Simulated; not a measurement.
# Ba3CoO, a composed functional: a self-consistent calculation at fixed positions

Program: an electronic-structure code (development build), plane waves with its own PAW datasets. The cell is a known structure type with other elements put in, at an estimated volume. It was generated, and needn't be a real material.

## Input

Lengths are in Å, energies in eV and positions fractional. Keys for the starting density, mixing and convergence are left out.

```yaml
crystal:
  lattice:
    - [5.258642, 0.0, 0.0]
    - [0.0, 5.258642, 0.0]
    - [0.0, 0.0, 5.258642]
  atoms:
    - { symbol: Ba, position: [0.5, 0.0, 0.0] }
    - { symbol: Ba, position: [0.0, 0.5, 0.0] }
    - { symbol: Ba, position: [0.0, 0.0, 0.5] }
    - { symbol: Co, position: [0.5, 0.5, 0.5], spin: 3.0 }
    - { symbol: O, position: [0.0, 0.0, 0.0] }
kpoints:
  mp_grid: { grid: [2, 2, 2], shift: [0, 0, 0] }
magnetization:
  spin_polarized: true
scf:
  occupations: { method: gaussian, width: 0.2478 }
hamiltonian:
  pseudopotentials: { kind: paw }
  xc: { exchange: pbesol, correlation: pbesol, exx: { coeff: 0.207 } }
basis:
  ecutwfc: 420
```

## Result

The hybrid ran on the mesh above. Its free energy and density were then corrected to a 4×4×4 mesh, by adding the change that a PBEsol run showed between the two meshes.

- Free energy: -23320.8847 eV per cell, -4664.1769 eV per atom (its zero depends on the PAW datasets)
- Valence electrons: 53
- k-points at the start of the run: 4
- Spin: collinear
- Total spin moment of the cell: about 1.8 μB

Electrons near each atom are the smooth valence density's integral over a sphere (radii in Å: Ba 1.40, Co 1.39, O 0.95). The spheres may overlap, only waves up to 11 Å⁻¹ are summed, and the values aren't ionic charges. The spin moments are the program's own, from other spheres that don't overlap.

| Atom | Electrons | Spin moment, μB |
|---|---|---|
| Ba 1 | 7.45 | -0.03 |
| Ba 2 | 7.45 | -0.03 |
| Ba 3 | 7.45 | -0.03 |
| Co 4 | 15.98 | 2.06 |
| O 5 | 5.67 | 0.00 |

Long-wave Fourier components of the smooth valence density, as its integral over the cell times exp(-iG·r), in electrons:

| h k l | d, Å | Re | Im |
|---|---|---|---|
| 0 0 1 | 5.259 | -3.11 | 0.00 |
| 0 1 0 | 5.259 | -3.11 | 0.00 |
| 1 0 0 | 5.259 | -3.11 | 0.00 |
| 0 1 1 | 3.718 | 14.2 | 0.00 |
| 0 1 -1 | 3.718 | 14.2 | 0.00 |
| 1 0 1 | 3.718 | 14.2 | 0.00 |
| 1 0 -1 | 3.718 | 14.2 | 0.00 |
| 1 1 0 | 3.718 | 14.2 | 0.00 |
| 1 -1 0 | 3.718 | 14.2 | 0.00 |
| 1 1 1 | 3.036 | -18.3 | 0.00 |
| 1 1 -1 | 3.036 | -18.3 | 0.00 |
| 1 -1 1 | 3.036 | -18.3 | 0.00 |
| 1 -1 -1 | 3.036 | -18.3 | 0.00 |
| 0 0 2 | 2.629 | 23.7 | 0.00 |

This state isn't known to be the ground state.
